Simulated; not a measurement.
# Nb2P2S2, a composed functional: a self-consistent calculation at fixed positions

Program: an electronic-structure code (development build), plane waves with its own PAW datasets. The cell is strained, with displaced atoms. It was generated, and needn't be a real material.

## Input

Lengths are in Å, energies in eV and positions fractional. Keys for the starting density, mixing and convergence are left out.

```yaml
crystal:
  lattice:
    - [0.018454, -0.044515, 4.709749]
    - [3.377405, -0.031557, 0.013428]
    - [1.624954, 5.902937, -2.404123]
  atoms:
    - { symbol: Nb, position: [0.689844, 0.890556, 0.2198], spin: 1.0 }
    - { symbol: Nb, position: [0.427501, 0.177125, 0.751422], spin: 1.0 }
    - { symbol: P, position: [0.253282, 0.458536, 0.028176] }
    - { symbol: P, position: [0.751055, 0.477584, 0.990129] }
    - { symbol: S, position: [0.172672, 0.779904, 0.413307] }
    - { symbol: S, position: [0.747598, 0.217426, 0.547987] }
kpoints:
  mp_grid: { grid: [3, 3, 2], shift: [0, 0, 0] }
magnetization:
  spin_polarized: true
scf:
  occupations: { method: fermi_dirac }
hamiltonian:
  pseudopotentials: { kind: paw }
  xc:
    exchange: hjs_pbesol
    correlation: pbesol
    exx: { coeff: 0.175, omega: 0.171 }
basis:
  ecutwfc: 420
```

## Result

The hybrid ran on the mesh above. Its free energy and density were then corrected to a 4×6×3 mesh, by adding the change that a PBEsol run showed between the two meshes.

- Free energy: -12282.9832 eV per cell, -2047.1639 eV per atom (its zero depends on the PAW datasets)
- Valence electrons: 48
- k-points at the start of the run: 10
- Spin: collinear, with every site's spin moment under 0.01 μB

Electrons near each atom are the smooth valence density's integral over a sphere (radii in Å: Nb 1.40, P 1.39, S 1.32). The spheres may overlap, only waves up to 11 Å⁻¹ are summed, and the values aren't ionic charges.

| Atom | Electrons |
|---|---|
| Nb 1 | 12.04 |
| Nb 2 | 11.68 |
| P 3 | 4.78 |
| P 4 | 5.58 |
| S 5 | 5.68 |
| S 6 | 5.47 |

Long-wave Fourier components of the smooth valence density, as its integral over the cell times exp(-iG·r), in electrons:

| h k l | d, Å | Re | Im |
|---|---|---|---|
| 0 0 1 | 5.895 | 0.97 | -1.34 |
| 1 0 -1 | 4.402 | -11.2 | 6.82 |
| 1 0 0 | 4.345 | -9.98 | 5.09 |
| 0 1 0 | 3.262 | 6.06 | -2.75 |
| 0 1 1 | 3.231 | 9.52 | -2.05 |
| 1 0 -2 | 3.046 | 3.60 | -3.68 |
| 1 0 1 | 2.990 | 4.94 | -3.55 |
| 0 0 2 | 2.947 | -6.15 | -1.88 |
| 1 1 0 | 2.754 | -5.96 | 7.93 |
| 1 -1 -1 | 2.734 | -7.14 | 3.43 |
| 0 1 -1 | 2.585 | -12.1 | 2.07 |
| 0 1 2 | 2.538 | -9.18 | -0.67 |
| 1 1 -1 | 2.521 | -3.87 | -0.47 |
| 1 -1 0 | 2.484 | -1.32 | -1.18 |

This state isn't known to be the ground state.
